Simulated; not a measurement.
# HoOs2Co2, a composed functional: a self-consistent calculation at fixed positions

Program: an electronic-structure code (development build), plane waves with its own PAW datasets. The cell is a known structure type with other elements put in, then strained and with its atoms displaced. It was generated, and needn't be a real material.

## Input

Lengths are in Å, energies in eV and positions fractional. Keys for the starting density, mixing and convergence are left out.

```yaml
crystal:
  lattice:
    - [0.019115, 4.021816, -0.043106]
    - [4.084852, 0.019115, 0.031751]
    - [2.014781, 2.070972, -4.773671]
  atoms:
    - { symbol: Ho, position: [0.990199, 0.019423, 0.012363] }
    - { symbol: Os, position: [0.696874, 0.26156, 0.498934] }
    - { symbol: Os, position: [0.206146, 0.74976, 0.51816] }
    - { symbol: Co, position: [0.370071, 0.406161, 0.253069] }
    - { symbol: Co, position: [0.614745, 0.644591, 0.737912] }
kpoints:
  mp_grid: { grid: [5, 5, 4], shift: [0.0, 0.5, 0.0] }
magnetization:
  spin_polarized: false
scf:
  occupations: { method: fermi_dirac }
  lower_state_search: "off"
hamiltonian:
  pseudopotentials: { kind: paw }
  xc:
    exchange: { pbe: { weight: 1.0, kappa: 1.046, mu: 0.2002 } }
    correlation: pbesol
basis:
  ecutwfc: 420
```

## Result

- Free energy: -44310.8740 eV per cell, -8862.1748 eV per atom (its zero depends on the PAW datasets)
- Energy extrapolated to zero smearing: -44310.4647 eV per cell
- Valence electrons: 87
- k-points at the start of the run: 51
- Spin: not polarised

Electrons near each atom are the smooth valence density's integral over a sphere (radii in Å: Ho 1.40, Os 1.40, Co 1.39). The spheres may overlap, only waves up to 11 Å⁻¹ are summed, and the values aren't ionic charges.

| Atom | Electrons |
|---|---|
| Ho 1 | 19.04 |
| Os 2 | 15.16 |
| Os 3 | 15.17 |
| Co 4 | 17.44 |
| Co 5 | 17.60 |

Long-wave Fourier components of the smooth valence density, as its integral over the cell times exp(-iG·r), in electrons:

| h k l | d, Å | Re | Im |
|---|---|---|---|
| 0 0 1 | 4.767 | -9.39 | -0.03 |
| 0 1 0 | 3.776 | -5.52 | 1.37 |
| 1 0 1 | 3.734 | -0.87 | -1.15 |
| 0 1 1 | 3.733 | -3.09 | -0.69 |
| 1 0 0 | 3.677 | -5.10 | -0.19 |
| 1 1 1 | 2.879 | 20.5 | -7.65 |
| 1 -1 0 | 2.852 | 20.7 | 1.66 |
| 0 1 -1 | 2.527 | 29.4 | -3.54 |
| 1 0 2 | 2.520 | 27.4 | 0.36 |
| 0 1 2 | 2.489 | 30.4 | -5.22 |
| 1 -1 1 | 2.476 | 24.6 | 5.12 |
| 1 1 2 | 2.469 | 22.1 | 0.00 |
| 1 0 -1 | 2.468 | 27.5 | 1.83 |
| 1 1 0 | 2.460 | 26.5 | 2.96 |

This state isn't known to be the ground state.
